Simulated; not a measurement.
# Mn2, PBE: a self-consistent calculation at fixed positions

Program: an electronic-structure code (development build), plane waves with its own PAW datasets. The cell is a known structure type with other elements put in, at an estimated volume. It was generated, and needn't be a real material.

## Input

Lengths are in Å, energies in eV and positions fractional. Keys for the starting density, mixing and convergence are left out.

```yaml
crystal:
  lattice:
    - [3.04903805, 0.0, 0.0]
    - [0.0, 3.04903805, 0.0]
    - [0.0, 0.0, 3.04903805]
  atoms:
    - { symbol: Mn, position: [0.0, 0.0, 0.0], spin: 3.17, spin_axis: [0.78993, -0.49141, 0.36679] }
    - { symbol: Mn, position: [0.5, 0.5, 0.5], spin: 3.17, spin_axis: [0.11516, 0.91631, -0.38356] }
kpoints:
  mp_grid: { grid: [6, 6, 6], shift: [0.0, 0.0, 0.0] }
magnetization:
  noncollinear: true
  spin_orbit: false
scf:
  occupations: { method: fermi_dirac }
hamiltonian:
  pseudopotentials: { kind: paw }
  xc: pbe
basis:
  ecutwfc: 420
```

## Result

The moments were held by a constraint that the input above leaves out: spin_locking {"lock_directions": true}.

- Free energy: -7797.1625 eV per cell, -3898.5812 eV per atom (its zero depends on the PAW datasets)
- Energy extrapolated to zero smearing: -7797.1024 eV per cell
- Valence electrons: 30
- k-points at the start of the run: 20
- Spin: spinor wavefunctions
- Total spin moment of the cell: about (2.8, 1.3, -0.1) μB

Electrons near each atom are the smooth valence density's integral over a sphere (radii in Å: Mn 1.40). The spheres may overlap, only waves up to 11 Å⁻¹ are summed, and the values aren't ionic charges. The spin moments are the program's own, under a smooth weight round each atom that overlaps its neighbours', so an atom can show some of a neighbour's spin and they needn't add up to the total.

| Atom | Electrons | Spin moment (x, y, z), μB |
|---|---|---|
| Mn 1 | 14.43 | 2.24, -1.35, 1.02 |
| Mn 2 | 14.43 | 0.36, 2.57, -1.07 |

Long-wave Fourier components of the smooth valence density, as its integral over the cell times exp(-iG·r), in electrons:

| h k l | d, Å | Re | Im |
|---|---|---|---|
| 0 1 1 | 2.156 | 16.0 | 0.00 |
| 0 1 -1 | 2.156 | 16.0 | 0.00 |
| 1 0 1 | 2.156 | 16.0 | 0.00 |
| 1 0 -1 | 2.156 | 16.0 | 0.00 |
| 1 1 0 | 2.156 | 16.0 | 0.00 |
| 1 -1 0 | 2.156 | 16.0 | 0.00 |
| 0 0 2 | 1.524 | 10.7 | 0.00 |
| 0 2 0 | 1.524 | 10.7 | 0.00 |
| 2 0 0 | 1.524 | 10.7 | 0.00 |
| 1 1 2 | 1.245 | 7.42 | 0.00 |
| 1 1 -2 | 1.245 | 7.42 | 0.00 |
| 1 -1 2 | 1.245 | 7.42 | 0.00 |
| 1 -1 -2 | 1.245 | 7.42 | 0.00 |
| 1 2 1 | 1.245 | 7.42 | 0.00 |
